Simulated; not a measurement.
# Sb4Cu4La2, r2SCAN: a self-consistent calculation at fixed positions

Program: an electronic-structure code (development build), plane waves with its own PAW datasets. The cell is a known structure type with other elements put in, then strained and with its atoms displaced. It was generated, and needn't be a real material.

## Input

Lengths are in Å, energies in eV and positions fractional. Keys for the starting density, mixing and convergence are left out.

```yaml
crystal:
  lattice:
    - [4.611354, -0.029141, -0.019409]
    - [-0.029141, 4.575828, -0.017343]
    - [-0.045691, -0.040828, 10.69905]
  atoms:
    - { symbol: Sb, position: [0.034545, 0.480223, 0.872244] }
    - { symbol: Sb, position: [0.512142, 0.977762, 0.118934] }
    - { symbol: Cu, position: [0.971573, 0.478886, 0.628439] }
    - { symbol: Cu, position: [0.476052, 0.971008, 0.370682] }
    - { symbol: La, position: [0.007565, 0.492215, 0.236919] }
    - { symbol: La, position: [0.523903, 0.998156, 0.742977] }
    - { symbol: Sb, position: [0.958361, 0.012177, 0.5274] }
    - { symbol: Sb, position: [0.539548, 0.451931, 0.473484] }
    - { symbol: Cu, position: [0.00401, 0.009372, 0.998952] }
    - { symbol: Cu, position: [0.464037, 0.483031, 0.994783] }
kpoints:
  mp_grid: { grid: [4, 4, 2], shift: [0.0, 0.0, 0.0] }
magnetization:
  spin_polarized: false
scf:
  occupations: { method: fermi_dirac, width: 0.1211 }
  lower_state_search: "off"
hamiltonian:
  pseudopotentials: { kind: paw }
  xc: r2scan
basis:
  ecutwfc: 500
```

## Result

- Free energy: -65055.0409 eV per cell, -6505.5041 eV per atom (its zero depends on the PAW datasets)
- Energy extrapolated to zero smearing: -65054.9503 eV per cell
- Valence electrons: 158
- k-points at the start of the run: 20
- Spin: not polarised

Electrons near each atom are the smooth valence density's integral over a sphere (radii in Å: Sb 1.40, Cu 1.40, La 1.40). The spheres may overlap, only waves up to 11 Å⁻¹ are summed, and the values aren't ionic charges.

| Atom | Electrons |
|---|---|
| Sb 1 | 13.32 |
| Sb 2 | 13.29 |
| Cu 3 | 18.74 |
| Cu 4 | 18.61 |
| La 5 | 8.10 |
| La 6 | 8.16 |
| Sb 7 | 13.32 |
| Sb 8 | 13.31 |
| Cu 9 | 18.54 |
| Cu 10 | 18.62 |

Long-wave Fourier components of the smooth valence density, as its integral over the cell times exp(-iG·r), in electrons:

| h k l | d, Å | Re | Im |
|---|---|---|---|
| 0 0 1 | 10.698 | 4.14 | 1.33 |
| 0 0 2 | 5.349 | 41.8 | -0.68 |
| 1 0 0 | 4.611 | 0.13 | 1.25 |
| 0 1 0 | 4.575 | 0.43 | -6.38 |
| 1 0 -1 | 4.248 | 3.42 | -41.1 |
| 1 0 1 | 4.221 | -2.08 | 18.8 |
| 0 1 -1 | 4.219 | -5.73 | 24.5 |
| 0 1 1 | 4.195 | 4.49 | -22.5 |
| 0 0 3 | 3.566 | 22.8 | 0.92 |
| 1 0 -2 | 3.507 | -8.92 | 18.9 |
| 0 1 -2 | 3.490 | 2.77 | -9.66 |
| 1 0 2 | 3.478 | 7.78 | -18.0 |
| 0 1 2 | 3.464 | -0.13 | -1.84 |
| 1 -1 0 | 3.269 | -10.1 | 6.71 |

This state isn't known to be the ground state.
